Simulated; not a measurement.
# ZnHAu, PBE: a self-consistent calculation at fixed positions

Program: an electronic-structure code (development build), plane waves with its own PAW datasets. The cell is a known structure type with other elements put in, then strained and with its atoms displaced. It was generated, and needn't be a real material.

## Input

Lengths are in Å, energies in eV and positions fractional. Keys for the starting density, mixing and convergence are left out.

```yaml
crystal:
  lattice:
    - [0.045555, 2.578033, 2.561444]
    - [2.599576, 0.037756, 2.569244]
    - [2.693619, 2.679876, -0.056287]
  atoms:
    - { symbol: Zn, position: [0.540127, 0.490335, 0.489623] }
    - { symbol: H, position: [0.037442, 0.003775, 0.97679] }
    - { symbol: Au, position: [0.257094, 0.275348, 0.256422] }
kpoints:
  mp_grid: { grid: [6, 6, 6], shift: [0.0, 0.5, 0.0] }
magnetization:
  spin_polarized: false
scf:
  occupations: { method: fermi_dirac, width: 0.0544 }
  lower_state_search: "off"
hamiltonian:
  pseudopotentials: { kind: paw }
  xc: pbe
basis:
  ecutwfc: 420
```

## Result

- Free energy: -16480.8583 eV per cell, -5493.6194 eV per atom (its zero depends on the PAW datasets)
- Energy extrapolated to zero smearing: -16480.8541 eV per cell
- Valence electrons: 32
- k-points at the start of the run: 108
- Spin: not polarised

Electrons near each atom are the smooth valence density's integral over a sphere (radii in Å: Zn 1.40, H 0.66, Au 1.40). The spheres may overlap, only waves up to 11 Å⁻¹ are summed, and the values aren't ionic charges.

| Atom | Electrons |
|---|---|
| Zn 1 | 12.48 |
| H 2 | 0.51 |
| Au 3 | 18.43 |

Long-wave Fourier components of the smooth valence density, as its integral over the cell times exp(-iG·r), in electrons:

| h k l | d, Å | Re | Im |
|---|---|---|---|
| 0 0 1 | 3.109 | -8.46 | -12.5 |
| 1 1 1 | 3.021 | -4.94 | 12.4 |
| 0 1 0 | 2.965 | -9.59 | -11.9 |
| 1 0 0 | 2.952 | -8.00 | -9.57 |
| 0 1 1 | 2.621 | -1.78 | 3.10 |
| 1 0 1 | 2.607 | -1.99 | -0.62 |
| 1 1 0 | 2.593 | -1.81 | 0.42 |
| 1 1 2 | 1.899 | 12.6 | -2.15 |
| 0 1 -1 | 1.861 | 12.4 | -0.81 |
| 1 0 -1 | 1.859 | 12.1 | -2.01 |
| 1 2 1 | 1.827 | 11.7 | -2.76 |
| 2 1 1 | 1.817 | 11.4 | -3.94 |
| 1 -1 0 | 1.801 | 11.6 | -1.19 |
| 0 1 2 | 1.613 | -3.80 | 3.44 |

This state isn't known to be the ground state.
